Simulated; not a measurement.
# Mn12Dy, PBE: a self-consistent calculation at fixed positions

Program: an electronic-structure code (development build), plane waves with its own PAW datasets. The cell matches entry 8104223 of the Crystallography Open Database, at 0.989 times its volume per atom.

## Input

Lengths are in Å, energies in eV and positions fractional. Keys for the starting density, mixing and convergence are left out.

```yaml
crystal:
  lattice:
    - [0.0, 0.0, 4.746064]
    - [4.274247, -4.274247, 2.373032]
    - [4.274247, 4.274247, -2.373032]
  atoms:
    - { symbol: Mn, position: [0.0, 0.36, 0.36] }
    - { symbol: Mn, position: [0.36, 0.64, 0.36] }
    - { symbol: Mn, position: [0.0, 0.64, 0.64] }
    - { symbol: Mn, position: [0.64, 0.36, 0.64] }
    - { symbol: Mn, position: [0.5, 0.0, 0.5] }
    - { symbol: Mn, position: [0.5, 0.5, 0.0] }
    - { symbol: Mn, position: [0.0, 0.0, 0.5] }
    - { symbol: Mn, position: [0.0, 0.5, 0.0] }
    - { symbol: Mn, position: [0.5, 0.78, 0.78] }
    - { symbol: Mn, position: [0.28, 0.22, 0.78] }
    - { symbol: Mn, position: [0.5, 0.22, 0.22] }
    - { symbol: Mn, position: [0.72, 0.78, 0.22] }
    - { symbol: Dy, position: [0.0, 0.0, 0.0] }
kpoints:
  mp_grid: { grid: [4, 3, 3], shift: [0.5, 0.5, 0.5] }
magnetization:
  spin_polarized: false
scf:
  occupations: { method: fermi_dirac }
  lower_state_search: "off"
hamiltonian:
  pseudopotentials: { kind: paw }
  xc: pbe
basis:
  ecutwfc: 420
```

## Result

- Free energy: -57386.3587 eV per cell, -4414.3353 eV per atom (its zero depends on the PAW datasets)
- Energy extrapolated to zero smearing: -57385.6691 eV per cell
- Valence electrons: 200
- k-points at the start of the run: 12
- Spin: not polarised

Electrons near each atom are the smooth valence density's integral over a sphere (radii in Å: Mn 1.40, Dy 1.40). The spheres may overlap, only waves up to 11 Å⁻¹ are summed, and the values aren't ionic charges.

| Atom | Electrons |
|---|---|
| Mn 1 | 14.66 |
| Mn 2 | 14.66 |
| Mn 3 | 14.66 |
| Mn 4 | 14.66 |
| Mn 5 | 15.02 |
| Mn 6 | 15.02 |
| Mn 7 | 15.02 |
| Mn 8 | 15.02 |
| Mn 9 | 14.81 |
| Mn 10 | 14.81 |
| Mn 11 | 14.81 |
| Mn 12 | 14.81 |
| Dy 13 | 17.97 |

Long-wave Fourier components of the smooth valence density, as its integral over the cell times exp(-iG·r), in electrons:

| h k l | d, Å | Re | Im |
|---|---|---|---|
| 0 0 1 | 6.045 | -6.91 | 0.00 |
| 0 1 0 | 6.045 | -6.91 | 0.00 |
| 0 1 1 | 4.274 | -12.1 | 0.00 |
| 0 1 -1 | 4.274 | -12.1 | 0.00 |
| 1 0 0 | 4.149 | -4.85 | 0.00 |
| 1 0 -1 | 4.149 | -4.85 | 0.00 |
| 1 1 0 | 4.149 | -4.85 | 0.00 |
| 1 1 -1 | 4.149 | -4.85 | 0.00 |
| 0 0 2 | 3.022 | 7.84 | 0.00 |
| 0 2 0 | 3.022 | 7.84 | 0.00 |
| 1 0 1 | 2.977 | 10.9 | 0.00 |
| 1 0 -2 | 2.977 | 10.9 | 0.00 |
| 1 1 1 | 2.977 | 10.9 | 0.00 |
| 1 1 -2 | 2.977 | 10.9 | 0.00 |

This state isn't known to be the ground state.
